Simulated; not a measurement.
# Cs2Ni2Cl6, a composed functional: a self-consistent calculation at fixed positions

Program: an electronic-structure code (development build), plane waves with its own PAW datasets. The cell is a slab in vacuum. It was generated, and needn't be a real material.

## Input

Lengths are in Å, energies in eV and positions fractional. Keys for the starting density, mixing and convergence are left out.

```yaml
crystal:
  lattice:
    - [7.153492, 0.0, 0.0]
    - [-3.873049, -6.352872, 0.0]
    - [0.0, 0.0, 21.48220859]
  atoms:
    - { symbol: Cs, position: [0.660861, 0.32478, 0.47386976] }
    - { symbol: Cs, position: [0.327949, 0.64275, 0.60273211] }
    - { symbol: Ni, position: [0.014157, 0.9979, 0.53265939] }
    - { symbol: Ni, position: [0.007429, 1.4e-05, 0.39567626] }
    - { symbol: Cl, position: [0.304455, 0.128489, 0.60263711] }
    - { symbol: Cl, position: [0.169918, 0.843082, 0.47483101] }
    - { symbol: Cl, position: [0.819964, 0.653939, 0.60432374] }
    - { symbol: Cl, position: [0.691755, 0.827781, 0.46914156] }
    - { symbol: Cl, position: [0.844383, 0.133913, 0.60224182] }
    - { symbol: Cl, position: [0.163902, 0.291044, 0.46897894] }
kpoints:
  mp_grid: { grid: [3, 3, 1], shift: [0.0, 0.5, 0.0] }
magnetization:
  spin_polarized: false
scf:
  occupations: { method: methfessel_paxton, width: 0.0194 }
  lower_state_search: "off"
hamiltonian:
  pseudopotentials: { kind: paw }
  xc: { exchange: { rpw86: 0.46, b88: 0.54 }, correlation: pbe }
efield:
  axis: 3
  dipole_correction: true
basis:
  ecutwfc: 420
```

## Result

- Free energy: -29670.5791 eV per cell, -2967.0579 eV per atom (its zero depends on the PAW datasets)
- Energy extrapolated to zero smearing: -29670.5790 eV per cell
- Valence electrons: 96
- k-points at the start of the run: 5
- Spin: not polarised

Electrons near each atom are the smooth valence density's integral over a sphere (radii in Å: Cs 1.40, Ni 1.38, Cl 1.28). The spheres may overlap, only waves up to 11 Å⁻¹ are summed, and the values aren't ionic charges.

| Atom | Electrons |
|---|---|
| Cs 1 | 6.67 |
| Cs 2 | 6.68 |
| Ni 3 | 17.40 |
| Ni 4 | 17.02 |
| Cl 5 | 6.14 |
| Cl 6 | 6.18 |
| Cl 7 | 6.10 |
| Cl 8 | 6.17 |
| Cl 9 | 6.12 |
| Cl 10 | 6.21 |

Long-wave Fourier components of the smooth valence density, as its integral over the cell times exp(-iG·r), in electrons:

| h k l | d, Å | Re | Im |
|---|---|---|---|
| 0 0 1 | 21.482 | -84.3 | 5.48 |
| 0 0 2 | 10.741 | 54.6 | -7.51 |
| 0 0 3 | 7.161 | -20.2 | 5.20 |
| 1 -1 0 | 6.356 | 36.7 | -3.37 |
| 0 1 0 | 6.353 | 35.4 | 0.11 |
| 1 0 0 | 6.108 | 34.1 | -2.39 |
| 1 -1 1 | 6.095 | -33.1 | -2.83 |
| 1 -1 -1 | 6.095 | -31.5 | 9.58 |
| 0 1 1 | 6.092 | -32.5 | -6.45 |
| 0 1 -1 | 6.092 | -30.3 | 6.75 |
| 1 0 1 | 5.875 | -29.6 | -4.09 |
| 1 0 -1 | 5.875 | -30.4 | 8.21 |
| 1 -1 2 | 5.470 | 22.0 | 5.40 |
| 1 -1 -2 | 5.470 | 19.8 | -12.1 |

This state isn't known to be the ground state.
